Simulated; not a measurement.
# Sr2ZnTiO6, PBE: a self-consistent calculation at fixed positions

Program: an electronic-structure code (development build), plane waves with its own PAW datasets. The cell is a known structure type with other elements put in, at an estimated volume. It was generated, and needn't be a real material.

## Input

Lengths are in Å, energies in eV and positions fractional. Keys for the starting density, mixing and convergence are left out.

```yaml
crystal:
  lattice:
    - [0.0, 5.652592, 0.0]
    - [5.652592, 0.0, 0.0]
    - [2.826296, 2.826296, -4.040211]
  atoms:
    - { symbol: Sr, position: [0.75, 0.25, 0.5] }
    - { symbol: Sr, position: [0.25, 0.75, 0.5] }
    - { symbol: Zn, position: [0.0, 0.0, 0.0] }
    - { symbol: Ti, position: [0.5, 0.5, 0.0] }
    - { symbol: O, position: [0.26114, 0.26114, 0.47772] }
    - { symbol: O, position: [0.73886, 0.73886, 0.52228] }
    - { symbol: O, position: [0.29333, 0.22558, 0.0] }
    - { symbol: O, position: [0.22558, 0.70667, 0.0] }
    - { symbol: O, position: [0.70667, 0.77442, 0.0] }
    - { symbol: O, position: [0.77442, 0.29333, 0.0] }
kpoints:
  mp_grid: { grid: [4, 4, 5], shift: [0.0, 0.0, 0.0] }
magnetization:
  spin_polarized: false
scf:
  occupations: { method: gaussian, width: 0.1351 }
  lower_state_search: "off"
hamiltonian:
  pseudopotentials: { kind: paw }
  xc: pbe
basis:
  ecutwfc: 420
```

## Result

- Free energy: -16319.5370 eV per cell, -1631.9537 eV per atom (its zero depends on the PAW datasets)
- Energy extrapolated to zero smearing: -16319.4809 eV per cell
- Valence electrons: 80
- k-points at the start of the run: 42
- Spin: not polarised

Electrons near each atom are the smooth valence density's integral over a sphere (radii in Å: Sr 1.40, Zn 1.40, Ti 1.40, O 0.95). The spheres may overlap, only waves up to 11 Å⁻¹ are summed, and the values aren't ionic charges.

| Atom | Electrons |
|---|---|
| Sr 1 | 8.00 |
| Sr 2 | 8.00 |
| Zn 3 | 11.55 |
| Ti 4 | 12.16 |
| O 5 | 5.62 |
| O 6 | 5.62 |
| O 7 | 5.62 |
| O 8 | 5.62 |
| O 9 | 5.62 |
| O 10 | 5.62 |

Long-wave Fourier components of the smooth valence density, as its integral over the cell times exp(-iG·r), in electrons:

| h k l | d, Å | Re | Im |
|---|---|---|---|
| 0 1 0 | 4.632 | -1.31 | 0.00 |
| 1 0 0 | 4.632 | -1.31 | 0.00 |
| 0 1 1 | 4.632 | -1.30 | 0.00 |
| 1 0 1 | 4.632 | -1.30 | 0.00 |
| 0 0 1 | 4.040 | 16.3 | 0.00 |
| 1 1 1 | 3.997 | 15.3 | 0.00 |
| 1 -1 0 | 3.997 | 15.3 | 0.00 |
| 1 1 0 | 2.841 | 14.3 | 0.00 |
| 1 1 2 | 2.841 | 14.3 | 0.00 |
| 1 -1 1 | 2.841 | 14.3 | 0.00 |
| 1 -1 -1 | 2.841 | 14.3 | 0.00 |
| 0 2 1 | 2.826 | 16.6 | 0.00 |
| 2 0 1 | 2.826 | 16.6 | 0.00 |
| 0 1 2 | 2.432 | 2.16 | 0.00 |

This state isn't known to be the ground state.
